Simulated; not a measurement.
# Li4Ge2Zr, PBE: a self-consistent calculation at fixed positions

Program: an electronic-structure code (development build), plane waves with its own PAW datasets. The cell is strained, with displaced atoms. It was generated, and needn't be a real material.

## Input

Lengths are in Å, energies in eV and positions fractional. Keys for the starting density, mixing and convergence are left out.

```yaml
crystal:
  lattice:
    - [4.827374, -0.105512, 0.075403]
    - [-2.505063, 4.05078, -0.020676]
    - [-2.347349, 1.410667, 6.093098]
  atoms:
    - { symbol: Li, position: [0.75732, 0.245314, 0.344837] }
    - { symbol: Li, position: [0.186615, 0.76978, 0.629519] }
    - { symbol: Li, position: [0.940126, 0.082564, 0.776954] }
    - { symbol: Li, position: [0.10073, 0.925561, 0.199258] }
    - { symbol: Ge, position: [0.637919, 0.369428, 0.889281] }
    - { symbol: Ge, position: [0.34675, 0.631349, 0.111069] }
    - { symbol: Zr, position: [0.46811, 0.480175, 0.508955] }
kpoints:
  mp_grid: { grid: [5, 5, 3], shift: [0.5, 0.5, 0.5] }
magnetization:
  spin_polarized: false
scf:
  occupations: { method: fermi_dirac }
  lower_state_search: "off"
hamiltonian:
  pseudopotentials: { kind: paw }
  xc: pbe
basis:
  ecutwfc: 420
```

## Result

- Free energy: -13591.2890 eV per cell, -1941.6127 eV per atom (its zero depends on the PAW datasets)
- Energy extrapolated to zero smearing: -13591.2148 eV per cell
- Valence electrons: 52
- k-points at the start of the run: 38
- Spin: not polarised

Electrons near each atom are the smooth valence density's integral over a sphere (radii in Å: Li 1.40, Ge 1.40, Zr 1.40). The spheres may overlap, only waves up to 11 Å⁻¹ are summed, and the values aren't ionic charges.

| Atom | Electrons |
|---|---|
| Li 1 | 2.84 |
| Li 2 | 2.83 |
| Li 3 | 2.73 |
| Li 4 | 2.76 |
| Ge 5 | 13.00 |
| Ge 6 | 12.90 |
| Zr 7 | 10.29 |

Long-wave Fourier components of the smooth valence density, as its integral over the cell times exp(-iG·r), in electrons:

| h k l | d, Å | Re | Im |
|---|---|---|---|
| 0 0 1 | 6.123 | 7.35 | 0.37 |
| 1 -1 -1 | 4.086 | -19.3 | -2.46 |
| 1 0 0 | 3.980 | -16.5 | -2.50 |
| 0 1 0 | 3.896 | -18.5 | -1.04 |
| 1 -1 0 | 3.863 | 2.20 | -0.77 |
| 0 1 1 | 3.676 | 5.51 | 0.50 |
| 1 0 -1 | 3.663 | 6.93 | 0.95 |
| 1 0 1 | 3.085 | -12.0 | 0.59 |
| 1 -1 -2 | 3.070 | -12.2 | 0.31 |
| 0 0 2 | 3.061 | 5.01 | -1.30 |
| 0 1 -1 | 3.000 | -11.7 | 0.85 |
| 1 -1 1 | 2.800 | 4.41 | 1.33 |
| 0 1 2 | 2.717 | 7.12 | 0.04 |
| 1 0 -2 | 2.679 | 8.53 | -0.36 |

This state isn't known to be the ground state.
